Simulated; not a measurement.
# Cd4Tl4Zr4, a composed functional: a self-consistent calculation at fixed positions

Program: an electronic-structure code (development build), plane waves with its own PAW datasets. The cell is a known structure type with other elements put in, at an estimated volume, with no exact symmetry. It was generated, and needn't be a real material.

## Input

Lengths are in Å, energies in eV and positions fractional. Keys for the starting density, mixing and convergence are left out.

```yaml
crystal:
  lattice:
    - [8.37005107, 0.34522091, 0.00306554]
    - [0.20623806, 4.33637613, 0.03533091]
    - [0.00319243, 0.06157786, 8.51611309]
  atoms:
    - { symbol: Cd, position: [0.838448, 0.76056, 0.409699] }
    - { symbol: Cd, position: [0.653984, 0.240114, 0.914723] }
    - { symbol: Cd, position: [0.339014, 0.746668, 0.087993] }
    - { symbol: Cd, position: [0.158145, 0.255815, 0.589702] }
    - { symbol: Tl, position: [0.492708, 0.751658, 0.672319] }
    - { symbol: Tl, position: [0.004107, 0.256469, 0.166037] }
    - { symbol: Tl, position: [0.999982, 0.748536, 0.821872] }
    - { symbol: Tl, position: [0.496338, 0.246451, 0.325752] }
    - { symbol: Zr, position: [0.691556, 0.743065, 0.097463] }
    - { symbol: Zr, position: [0.803583, 0.220575, 0.589129] }
    - { symbol: Zr, position: [0.192286, 0.747582, 0.400692] }
    - { symbol: Zr, position: [0.304466, 0.234515, 0.896263] }
kpoints:
  mp_grid: { grid: [2, 4, 2], shift: [0.5, 0.0, 0.0] }
magnetization:
  spin_polarized: false
scf:
  occupations: { method: fermi_dirac, width: 0.0327 }
  lower_state_search: "off"
hamiltonian:
  pseudopotentials: { kind: paw }
  xc:
    exchange: { pbe: { weight: 1.0, kappa: 1.193, mu: 0.1508 } }
    correlation: { pbe: { weight: 1.0, beta: 0.0508 } }
basis:
  ecutwfc: 420
```

## Result

- Free energy: -94791.0937 eV per cell, -7899.2578 eV per atom (its zero depends on the PAW datasets)
- Energy extrapolated to zero smearing: -94791.0712 eV per cell
- Valence electrons: 180
- k-points at the start of the run: 8
- Spin: not polarised

Electrons near each atom are the smooth valence density's integral over a sphere (radii in Å: Cd 1.40, Tl 1.40, Zr 1.40). The spheres may overlap, only waves up to 11 Å⁻¹ are summed, and the values aren't ionic charges.

| Atom | Electrons |
|---|---|
| Cd 1 | 19.00 |
| Cd 2 | 18.96 |
| Cd 3 | 18.96 |
| Cd 4 | 18.97 |
| Tl 5 | 11.26 |
| Tl 6 | 11.25 |
| Tl 7 | 11.26 |
| Tl 8 | 11.26 |
| Zr 9 | 9.95 |
| Zr 10 | 9.95 |
| Zr 11 | 9.93 |
| Zr 12 | 9.95 |

Long-wave Fourier components of the smooth valence density, as its integral over the cell times exp(-iG·r), in electrons:

| h k l | d, Å | Re | Im |
|---|---|---|---|
| 0 0 1 | 8.515 | 0.08 | -0.21 |
| 1 0 0 | 8.344 | -0.55 | -1.36 |
| 1 0 -1 | 5.961 | -24.9 | -0.55 |
| 1 0 1 | 5.959 | -22.4 | -0.30 |
| 0 1 0 | 4.324 | 2.83 | 0.17 |
| 0 0 2 | 4.258 | 18.9 | -0.52 |
| 2 0 0 | 4.172 | -14.0 | -0.68 |
| 1 1 0 | 3.986 | -0.94 | 3.22 |
| 0 1 1 | 3.879 | 18.1 | 0.99 |
| 0 1 -1 | 3.832 | -19.9 | -1.74 |
| 1 0 -2 | 3.793 | 20.3 | 2.81 |
| 1 0 2 | 3.792 | -20.8 | 1.20 |
| 2 0 -1 | 3.747 | -16.7 | -2.50 |
| 2 0 1 | 3.746 | 18.7 | -0.19 |

This state isn't known to be the ground state.
